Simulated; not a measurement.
# HgGe6O8, a composed functional: a self-consistent calculation at fixed positions

Program: an electronic-structure code (development build), plane waves with its own PAW datasets. The cell is a known structure type with other elements put in, then strained and with its atoms displaced. It was generated, and needn't be a real material.

## Input

Lengths are in Å, energies in eV and positions fractional. Keys for the starting density, mixing and convergence are left out.

```yaml
crystal:
  lattice:
    - [0.017868, 4.810274, 4.83441]
    - [4.818445, -0.009633, 4.861911]
    - [4.820227, 4.839558, -0.011415]
  atoms:
    - { symbol: Hg, position: [0.00917, 0.005616, 0.997555] }
    - { symbol: Ge, position: [0.540638, 0.024151, 0.949614] }
    - { symbol: Ge, position: [0.487748, 0.005601, 0.494225] }
    - { symbol: Ge, position: [0.053434, 0.496776, 0.497999] }
    - { symbol: Ge, position: [0.997038, 0.488659, 0.98229] }
    - { symbol: Ge, position: [0.496984, 0.551199, 0.962694] }
    - { symbol: Ge, position: [0.000651, 0.966364, 0.5301] }
    - { symbol: O, position: [0.137194, 0.114139, 0.146173] }
    - { symbol: O, position: [0.380222, 0.876871, 0.8619] }
    - { symbol: O, position: [0.196296, 0.158021, 0.526755] }
    - { symbol: O, position: [0.872045, 0.441313, 0.850059] }
    - { symbol: O, position: [0.611028, 0.0977, 0.109654] }
    - { symbol: O, position: [0.844352, 0.834695, 0.857938] }
    - { symbol: O, position: [0.125303, 0.607615, 0.140358] }
    - { symbol: O, position: [0.89547, 0.833815, 0.398768] }
kpoints:
  mp_grid: { grid: [3, 3, 3], shift: [0.5, 0.5, 0.5] }
magnetization:
  spin_polarized: false
scf:
  occupations: { method: cold, width: 0.1063 }
  lower_state_search: "off"
hamiltonian:
  pseudopotentials: { kind: paw }
  xc: { exchange: slater, correlation: pbe }
basis:
  ecutwfc: 420
```

## Result

- Free energy: -42873.8842 eV per cell, -2858.2589 eV per atom (its zero depends on the PAW datasets)
- Energy extrapolated to zero smearing: -42873.8851 eV per cell
- Valence electrons: 152
- k-points at the start of the run: 14
- Spin: not polarised

Electrons near each atom are the smooth valence density's integral over a sphere (radii in Å: Hg 1.40, Ge 1.40, O 0.95). The spheres may overlap, only waves up to 11 Å⁻¹ are summed, and the values aren't ionic charges.

| Atom | Electrons |
|---|---|
| Hg 1 | 18.82 |
| Ge 2 | 13.82 |
| Ge 3 | 13.61 |
| Ge 4 | 13.35 |
| Ge 5 | 13.53 |
| Ge 6 | 13.15 |
| Ge 7 | 13.07 |
| O 8 | 5.53 |
| O 9 | 5.70 |
| O 10 | 5.75 |
| O 11 | 5.73 |
| O 12 | 5.66 |
| O 13 | 5.76 |
| O 14 | 5.54 |
| O 15 | 5.60 |

Long-wave Fourier components of the smooth valence density, as its integral over the cell times exp(-iG·r), in electrons:

| h k l | d, Å | Re | Im |
|---|---|---|---|
| 0 0 1 | 5.595 | 27.8 | 8.35 |
| 0 1 0 | 5.592 | 29.1 | 5.70 |
| 1 1 1 | 5.577 | 27.8 | -8.11 |
| 1 0 0 | 5.550 | 29.1 | -4.63 |
| 1 1 0 | 4.854 | -16.7 | 5.12 |
| 1 0 1 | 4.830 | -13.2 | 4.20 |
| 0 1 1 | 4.810 | -11.1 | 0.08 |
| 0 1 -1 | 3.437 | -2.83 | 1.90 |
| 1 2 1 | 3.422 | -3.75 | 10.3 |
| 1 1 2 | 3.415 | -3.95 | -6.09 |
| 1 0 -1 | 3.411 | -1.63 | 13.0 |
| 2 1 1 | 3.410 | -7.86 | -22.8 |
| 1 -1 0 | 3.401 | -6.55 | 0.02 |
| 1 2 0 | 2.931 | 0.49 | 12.1 |

This state isn't known to be the ground state.
